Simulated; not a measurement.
# H4O4Pb4Br4, PBE: a self-consistent calculation at fixed positions

Program: an electronic-structure code (development build), plane waves with its own PAW datasets. The cell is strained, with displaced atoms. It was generated, and needn't be a real material.

## Input

Lengths are in Å, energies in eV and positions fractional. Keys for the starting density, mixing and convergence are left out.

```yaml
crystal:
  lattice:
    - [7.459274, -0.065266, 0.144504]
    - [-0.036101, 4.201959, 0.057295]
    - [0.195936, 0.140448, 10.259193]
  atoms:
    - { symbol: H, position: [0.286502, 0.253823, 0.389644] }
    - { symbol: H, position: [0.195473, 0.743102, 0.882331] }
    - { symbol: H, position: [0.787415, 0.263738, 0.1178] }
    - { symbol: H, position: [0.712232, 0.754598, 0.604904] }
    - { symbol: O, position: [0.379025, 0.226053, 0.451748] }
    - { symbol: O, position: [0.120538, 0.73377, 0.967096] }
    - { symbol: O, position: [0.886757, 0.234104, 0.033107] }
    - { symbol: O, position: [0.636789, 0.762119, 0.534018] }
    - { symbol: Pb, position: [0.202051, 0.232822, 0.086412] }
    - { symbol: Pb, position: [0.294456, 0.750772, 0.579471] }
    - { symbol: Pb, position: [0.703723, 0.204705, 0.413722] }
    - { symbol: Pb, position: [0.804989, 0.743465, 0.924091] }
    - { symbol: Br, position: [0.061712, 0.729161, 0.326002] }
    - { symbol: Br, position: [0.44988, 0.262573, 0.81229] }
    - { symbol: Br, position: [0.561681, 0.746634, 0.171809] }
    - { symbol: Br, position: [0.947669, 0.229289, 0.691797] }
kpoints:
  mp_grid: { grid: [3, 4, 2], shift: [0.5, 0.5, 0.5] }
magnetization:
  spin_polarized: false
scf:
  occupations: { method: fermi_dirac }
  lower_state_search: "off"
hamiltonian:
  pseudopotentials: { kind: paw }
  xc: pbe
basis:
  ecutwfc: 420
```

## Result

- Free energy: -61097.8935 eV per cell, -3818.6183 eV per atom (its zero depends on the PAW datasets)
- Energy extrapolated to zero smearing: -61097.8935 eV per cell
- Valence electrons: 112
- k-points at the start of the run: 12
- Spin: not polarised

Electrons near each atom are the smooth valence density's integral over a sphere (radii in Å: H 0.66, O 0.95, Pb 1.40, Br 1.40). The spheres may overlap, only waves up to 11 Å⁻¹ are summed, and the values aren't ionic charges.

| Atom | Electrons |
|---|---|
| H 1 | 1.06 |
| H 2 | 0.94 |
| H 3 | 0.73 |
| H 4 | 1.13 |
| O 5 | 5.80 |
| O 6 | 5.75 |
| O 7 | 5.66 |
| O 8 | 5.84 |
| Pb 9 | 11.76 |
| Pb 10 | 11.75 |
| Pb 11 | 11.81 |
| Pb 12 | 11.81 |
| Br 13 | 6.05 |
| Br 14 | 6.03 |
| Br 15 | 6.05 |
| Br 16 | 6.04 |

Long-wave Fourier components of the smooth valence density, as its integral over the cell times exp(-iG·r), in electrons:

| h k l | d, Å | Re | Im |
|---|---|---|---|
| 0 0 1 | 10.251 | 0.47 | -1.16 |
| 1 0 0 | 7.454 | 1.55 | 0.11 |
| 1 0 1 | 6.143 | 19.3 | 1.17 |
| 1 0 -1 | 5.920 | 19.6 | -0.16 |
| 0 0 2 | 5.125 | 28.6 | 0.74 |
| 1 0 2 | 4.302 | -17.0 | 0.92 |
| 0 1 0 | 4.200 | 4.00 | 0.49 |
| 1 0 -2 | 4.149 | 18.9 | 0.57 |
| 0 1 1 | 3.925 | -12.2 | -1.92 |
| 0 1 -1 | 3.849 | 6.19 | 1.20 |
| 2 0 0 | 3.727 | -18.9 | -0.41 |
| 1 -1 0 | 3.688 | -0.33 | 1.32 |
| 1 1 0 | 3.631 | -1.62 | 2.53 |
| 2 0 1 | 3.547 | -10.9 | 2.11 |

This state isn't known to be the ground state.
